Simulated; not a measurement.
# Ba2Ti2O6, r2SCAN +U: a self-consistent calculation at fixed positions

Program: an electronic-structure code (development build), plane waves with its own PAW datasets. The cell matches entry 5910149 of the Crystallography Open Database, at 0.997 times its volume per atom.

## Input

Lengths are in Å, energies in eV and positions fractional. Keys for the starting density, mixing and convergence are left out.

```yaml
crystal:
  lattice:
    - [7.93319489, 0.0, 0.0]
    - [0.0, 3.96659745, 0.0]
    - [0.0, 0.0, 3.96659745]
  atoms:
    - { symbol: Ba, position: [0.0, 0.0, 0.0] }
    - { symbol: Ba, position: [0.5, 0.0, 0.0] }
    - { symbol: Ti, position: [0.25, 0.5, 0.5] }
    - { symbol: Ti, position: [0.75, 0.5, 0.5] }
    - { symbol: O, position: [0.25, 0.5, 0.0] }
    - { symbol: O, position: [0.75, 0.5, 0.0] }
    - { symbol: O, position: [0.0, 0.5, 0.5] }
    - { symbol: O, position: [0.5, 0.5, 0.5] }
    - { symbol: O, position: [0.25, 0.0, 0.5] }
    - { symbol: O, position: [0.75, 0.0, 0.5] }
kpoints:
  mp_grid: { grid: [3, 5, 5], shift: [0.5, 0.5, 0.5] }
magnetization:
  spin_polarized: true
scf:
  occupations: { method: fermi_dirac }
hamiltonian:
  pseudopotentials: { kind: paw }
  xc: r2scan
  hubbard:
    projectors: all-electron-ortho-atomic
    sites: [{ species: Ti, l: d, u_eff: 1.19 }]
basis:
  ecutwfc: 500
```

## Result

- Free energy: -20365.5080 eV per cell, -2036.5508 eV per atom (its zero depends on the PAW datasets)
- Energy extrapolated to zero smearing: -20365.5080 eV per cell
- Valence electrons: 80
- k-points at the start of the run: 12
- Spin: collinear, with every site's spin moment under 0.01 μB

Electrons near each atom are the smooth valence density's integral over a sphere (radii in Å: Ba 1.40, Ti 1.40, O 0.95). The spheres may overlap, only waves up to 11 Å⁻¹ are summed, and the values aren't ionic charges.

| Atom | Electrons |
|---|---|
| Ba 1 | 7.45 |
| Ba 2 | 7.45 |
| Ti 3 | 11.74 |
| Ti 4 | 11.74 |
| O 5 | 5.77 |
| O 6 | 5.77 |
| O 7 | 5.77 |
| O 8 | 5.77 |
| O 9 | 5.77 |
| O 10 | 5.77 |

Long-wave Fourier components of the smooth valence density, as its integral over the cell times exp(-iG·r), in electrons:

| h k l | d, Å | Re | Im |
|---|---|---|---|
| 0 0 1 | 3.967 | -17.0 | 0.00 |
| 0 1 0 | 3.967 | -17.0 | 0.00 |
| 2 0 0 | 3.967 | -17.0 | 0.00 |
| 0 1 1 | 2.805 | 10.7 | 0.00 |
| 0 1 -1 | 2.805 | 10.7 | 0.00 |
| 2 0 1 | 2.805 | 10.7 | 0.00 |
| 2 0 -1 | 2.805 | 10.7 | 0.00 |
| 2 1 0 | 2.805 | 10.7 | 0.00 |
| 2 -1 0 | 2.805 | 10.7 | 0.00 |
| 2 1 1 | 2.290 | 14.1 | 0.00 |
| 2 1 -1 | 2.290 | 14.1 | 0.00 |
| 2 -1 1 | 2.290 | 14.1 | 0.00 |
| 2 -1 -1 | 2.290 | 14.1 | 0.00 |
| 0 0 2 | 1.983 | 29.3 | 0.00 |

This state isn't known to be the ground state.
